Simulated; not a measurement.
# Co2As4, PBE: a self-consistent calculation at fixed positions

Program: an electronic-structure code (development build), plane waves with its own PAW datasets. The cell is a known structure type with other elements put in, at an estimated volume. It was generated, and needn't be a real material.

## Input

Lengths are in Å, energies in eV and positions fractional. Keys for the starting density, mixing and convergence are left out.

```yaml
crystal:
  lattice:
    - [5.422937, 0.0, 0.0]
    - [0.0, 6.177746, 0.0]
    - [0.0, 0.0, 2.965786]
  atoms:
    - { symbol: Co, position: [0.0, 0.0, 0.0] }
    - { symbol: Co, position: [0.5, 0.5, 0.5] }
    - { symbol: As, position: [0.17, 0.3666, 0.0] }
    - { symbol: As, position: [0.83, 0.6334, 0.0] }
    - { symbol: As, position: [0.67, 0.1334, 0.5] }
    - { symbol: As, position: [0.33, 0.8666, 0.5] }
kpoints:
  mp_grid: { grid: [4, 3, 6], shift: [0.5, 0.0, 0.0] }
magnetization:
  spin_polarized: false
scf:
  occupations: { method: fermi_dirac }
  lower_state_search: "off"
hamiltonian:
  pseudopotentials: { kind: paw }
  xc: pbe
basis:
  ecutwfc: 420
```

## Result

- Free energy: -29678.1929 eV per cell, -4946.3655 eV per atom (its zero depends on the PAW datasets)
- Energy extrapolated to zero smearing: -29678.1359 eV per cell
- Valence electrons: 94
- k-points at the start of the run: 16
- Spin: not polarised

Electrons near each atom are the smooth valence density's integral over a sphere (radii in Å: Co 1.39, As 1.40). The spheres may overlap, only waves up to 11 Å⁻¹ are summed, and the values aren't ionic charges.

| Atom | Electrons |
|---|---|
| Co 1 | 16.88 |
| Co 2 | 16.88 |
| As 3 | 14.10 |
| As 4 | 14.10 |
| As 5 | 14.10 |
| As 6 | 14.10 |

Long-wave Fourier components of the smooth valence density, as its integral over the cell times exp(-iG·r), in electrons:

| h k l | d, Å | Re | Im |
|---|---|---|---|
| 1 1 0 | 4.075 | 13.5 | 0.00 |
| 1 -1 0 | 4.075 | 13.5 | 0.00 |
| 0 2 0 | 3.089 | 21.3 | 0.00 |
| 2 0 0 | 2.712 | 3.83 | 0.00 |
| 1 2 0 | 2.684 | 32.2 | 0.00 |
| 1 -2 0 | 2.684 | -32.2 | 0.00 |
| 0 1 1 | 2.674 | -1.09 | 0.00 |
| 0 1 -1 | 2.674 | -1.09 | 0.00 |
| 1 0 1 | 2.602 | 40.7 | 0.00 |
| 1 0 -1 | 2.602 | 40.7 | 0.00 |
| 2 1 0 | 2.483 | -21.9 | 0.00 |
| 2 -1 0 | 2.483 | 21.9 | 0.00 |
| 1 1 1 | 2.398 | -22.0 | 0.00 |
| 1 1 -1 | 2.398 | -22.0 | 0.00 |

This state isn't known to be the ground state.
